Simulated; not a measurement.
# Cl10Ir2Er2, PBE: a self-consistent calculation at fixed positions

Program: an electronic-structure code (development build), plane waves with its own PAW datasets. The cell is a slab in vacuum. It was generated, and needn't be a real material.

## Input

Lengths are in Å, energies in eV and positions fractional. Keys for the starting density, mixing and convergence are left out.

```yaml
crystal:
  lattice:
    - [4.670456, 0.0, 0.0]
    - [-0.027556, -4.694379, 0.0]
    - [0.0, 0.0, 26.281646]
  atoms:
    - { symbol: Cl, position: [0.534185, 0.461649, 0.04038] }
    - { symbol: Cl, position: [0.487288, 0.512312, 0.327415] }
    - { symbol: Ir, position: [0.98433, 0.967404, 0.185092] }
    - { symbol: Ir, position: [0.95652, 0.968529, 0.469422] }
    - { symbol: Cl, position: [0.974748, 0.452196, 0.117593] }
    - { symbol: Cl, position: [0.011749, 0.509876, 0.408586] }
    - { symbol: Cl, position: [0.476356, 0.985237, 0.132879] }
    - { symbol: Cl, position: [0.451009, 0.044735, 0.410039] }
    - { symbol: Cl, position: [0.923309, 0.511948, 0.232054] }
    - { symbol: Cl, position: [0.939782, 0.541489, 0.524879] }
    - { symbol: Cl, position: [0.420744, 0.061898, 0.245796] }
    - { symbol: Cl, position: [0.494436, 0.040925, 0.53005] }
    - { symbol: Er, position: [0.010669, 0.035369, 0.038897] }
    - { symbol: Er, position: [0.022473, 0.976365, 0.342178] }
kpoints:
  mp_grid: { grid: [4, 4, 1], shift: [0.0, 0.5, 0.0] }
magnetization:
  spin_polarized: false
scf:
  occupations: { method: fermi_dirac }
  lower_state_search: "off"
hamiltonian:
  pseudopotentials: { kind: paw }
  xc: pbe
basis:
  ecutwfc: 420
```

## Result

- Free energy: -58843.4737 eV per cell, -4203.1053 eV per atom (its zero depends on the PAW datasets)
- Energy extrapolated to zero smearing: -58842.7201 eV per cell
- Valence electrons: 148
- k-points at the start of the run: 8
- Spin: not polarised

Electrons near each atom are the smooth valence density's integral over a sphere (radii in Å: Cl 1.28, Ir 1.40, Er 1.40). The spheres may overlap, only waves up to 11 Å⁻¹ are summed, and the values aren't ionic charges.

| Atom | Electrons |
|---|---|
| Cl 1 | 6.16 |
| Cl 2 | 6.17 |
| Ir 3 | 15.35 |
| Ir 4 | 15.31 |
| Cl 5 | 6.17 |
| Cl 6 | 6.18 |
| Cl 7 | 6.13 |
| Cl 8 | 6.17 |
| Cl 9 | 6.11 |
| Cl 10 | 6.05 |
| Cl 11 | 6.10 |
| Cl 12 | 6.01 |
| Er 13 | 19.83 |
| Er 14 | 19.77 |

Long-wave Fourier components of the smooth valence density, as its integral over the cell times exp(-iG·r), in electrons:

| h k l | d, Å | Re | Im |
|---|---|---|---|
| 0 0 1 | 26.282 | -11.9 | -78.9 |
| 0 0 2 | 13.141 | 21.2 | -1.86 |
| 0 0 3 | 8.761 | -2.78 | -27.1 |
| 0 0 4 | 6.570 | 9.30 | -11.4 |
| 0 0 5 | 5.256 | 3.88 | -3.09 |
| 0 1 0 | 4.694 | 49.7 | -0.56 |
| 1 0 0 | 4.670 | 50.2 | 1.47 |
| 0 1 1 | 4.621 | -1.97 | -35.1 |
| 0 1 -1 | 4.621 | -4.92 | 18.7 |
| 1 0 1 | 4.598 | -3.39 | -28.5 |
| 1 0 -1 | 4.598 | 0.95 | 26.2 |
| 0 1 2 | 4.421 | 4.39 | -2.65 |
| 0 1 -2 | 4.421 | 13.1 | -6.04 |
| 1 0 2 | 4.401 | 15.3 | 5.62 |

This state isn't known to be the ground state.
